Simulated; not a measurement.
# Pd2Be2, PBE: a self-consistent calculation at fixed positions

Program: an electronic-structure code (development build), plane waves with its own PAW datasets. The cell is a crystal's, with a point defect. It was generated, and needn't be a real material.

## Input

Lengths are in Å, energies in eV and positions fractional. Keys for the starting density, mixing and convergence are left out.

```yaml
crystal:
  lattice:
    - [2.854087, 0.007286, -2.828575]
    - [-0.011331, 2.801913, -0.018617]
    - [2.849878, -0.029947, 2.824367]
  atoms:
    - { symbol: Pd, position: [0.948586, 0.048721, 0.980051] }
    - { symbol: Be, position: [0.464578, 0.980763, 0.460266] }
    - { symbol: Pd, position: [0.001972, 0.474396, 0.470683] }
    - { symbol: Be, position: [0.477698, 0.551934, 0.959408] }
kpoints:
  mp_grid: { grid: [5, 6, 5], shift: [0.5, 0.5, 0.5] }
magnetization:
  spin_polarized: false
scf:
  occupations: { method: fermi_dirac }
  lower_state_search: "off"
hamiltonian:
  pseudopotentials: { kind: paw }
  xc: pbe
basis:
  ecutwfc: 420
```

## Result

- Free energy: -14130.7988 eV per cell, -3532.6997 eV per atom (its zero depends on the PAW datasets)
- Energy extrapolated to zero smearing: -14130.7734 eV per cell
- Valence electrons: 40
- k-points at the start of the run: 75
- Spin: not polarised

Electrons near each atom are the smooth valence density's integral over a sphere (radii in Å: Pd 1.40, Be 1.31). The spheres may overlap, only waves up to 11 Å⁻¹ are summed, and the values aren't ionic charges.

| Atom | Electrons |
|---|---|
| Pd 1 | 17.88 |
| Be 2 | 2.01 |
| Pd 3 | 17.88 |
| Be 4 | 1.99 |

Long-wave Fourier components of the smooth valence density, as its integral over the cell times exp(-iG·r), in electrons:

| h k l | d, Å | Re | Im |
|---|---|---|---|
| 1 0 0 | 4.018 | 25.3 | 3.90 |
| 0 0 1 | 4.012 | 0.12 | -0.81 |
| 1 0 1 | 2.852 | -0.98 | 3.03 |
| 1 0 -1 | 2.826 | 0.00 | 4.44 |
| 0 1 0 | 2.802 | -0.34 | -4.86 |
| 0 1 -1 | 2.313 | 16.9 | -3.85 |
| 1 1 0 | 2.302 | 0.10 | -1.26 |
| 1 -1 0 | 2.294 | -1.59 | 6.83 |
| 0 1 1 | 2.281 | 16.7 | 1.36 |
| 2 0 0 | 2.009 | 13.3 | 4.27 |
| 1 -1 1 | 2.007 | 12.8 | 5.18 |
| 0 0 2 | 2.006 | 14.2 | 4.55 |
| 1 1 -1 | 2.003 | 14.8 | -1.07 |
| 1 1 1 | 1.991 | 14.2 | 3.44 |

This state isn't known to be the ground state.
